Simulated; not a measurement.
# B6Th, r2SCANh: a self-consistent calculation at fixed positions

Program: an electronic-structure code (development build), plane waves with its own PAW datasets. The cell is strained, with displaced atoms. It was generated, and needn't be a real material.

## Input

Lengths are in Å, energies in eV and positions fractional. Keys for the starting density, mixing and convergence are left out.

```yaml
crystal:
  lattice:
    - [4.034106, -0.019109, 0.001523]
    - [-0.019109, 4.034504, 0.014612]
    - [0.001523, 0.014612, 4.022977]
  atoms:
    - { symbol: B, position: [0.220106, 0.498824, 0.473452] }
    - { symbol: B, position: [0.48756, 0.218728, 0.46168] }
    - { symbol: B, position: [0.804917, 0.48966, 0.467799] }
    - { symbol: B, position: [0.488579, 0.849988, 0.524703] }
    - { symbol: B, position: [0.503349, 0.520722, 0.200511] }
    - { symbol: B, position: [0.519481, 0.516593, 0.829472] }
    - { symbol: Th, position: [0.020133, 0.002514, 0.002062] }
kpoints:
  mp_grid: { grid: [3, 3, 3], shift: [0, 0, 0] }
magnetization:
  spin_polarized: false
scf:
  occupations: { method: fermi_dirac, width: 0.0229 }
hamiltonian:
  pseudopotentials: { kind: paw }
  xc: r2scanh
basis:
  ecutwfc: 500
```

## Result

The hybrid ran on the mesh above. Its free energy and density were then corrected to a 5×5×5 mesh, by adding the change that an r2SCAN run showed between the two meshes.

- Free energy: -14184.3684 eV per cell, -2026.3383 eV per atom (its zero depends on the PAW datasets)
- Valence electrons: 30
- k-points at the start of the run: 14
- Spin: not polarised

Electrons near each atom are the smooth valence density's integral over a sphere (radii in Å: B 1.15, Th 1.40). The spheres may overlap, only waves up to 11 Å⁻¹ are summed, and the values aren't ionic charges.

| Atom | Electrons |
|---|---|
| B 1 | 3.91 |
| B 2 | 4.14 |
| B 3 | 3.65 |
| B 4 | 3.60 |
| B 5 | 4.22 |
| B 6 | 3.57 |
| Th 7 | 8.56 |

Long-wave Fourier components of the smooth valence density, as its integral over the cell times exp(-iG·r), in electrons:

| h k l | d, Å | Re | Im |
|---|---|---|---|
| 0 1 0 | 4.034 | -0.29 | -0.13 |
| 1 0 0 | 4.034 | -0.87 | -0.91 |
| 0 0 1 | 4.023 | -0.15 | -1.18 |
| 1 -1 0 | 2.866 | 4.25 | -0.53 |
| 0 1 1 | 2.859 | 3.41 | 1.13 |
| 1 0 1 | 2.850 | 4.06 | 0.05 |
| 1 0 -1 | 2.847 | 4.28 | -0.14 |
| 1 1 0 | 2.839 | 4.18 | -0.75 |
| 0 1 -1 | 2.838 | 4.30 | -0.22 |
| 1 -1 -1 | 2.339 | 4.24 | 0.10 |
| 1 -1 1 | 2.329 | 3.66 | -0.14 |
| 1 1 1 | 2.326 | 4.20 | -0.73 |
| 1 1 -1 | 2.313 | 3.38 | -0.50 |
| 0 2 0 | 2.017 | 2.70 | 0.12 |

This state isn't known to be the ground state.
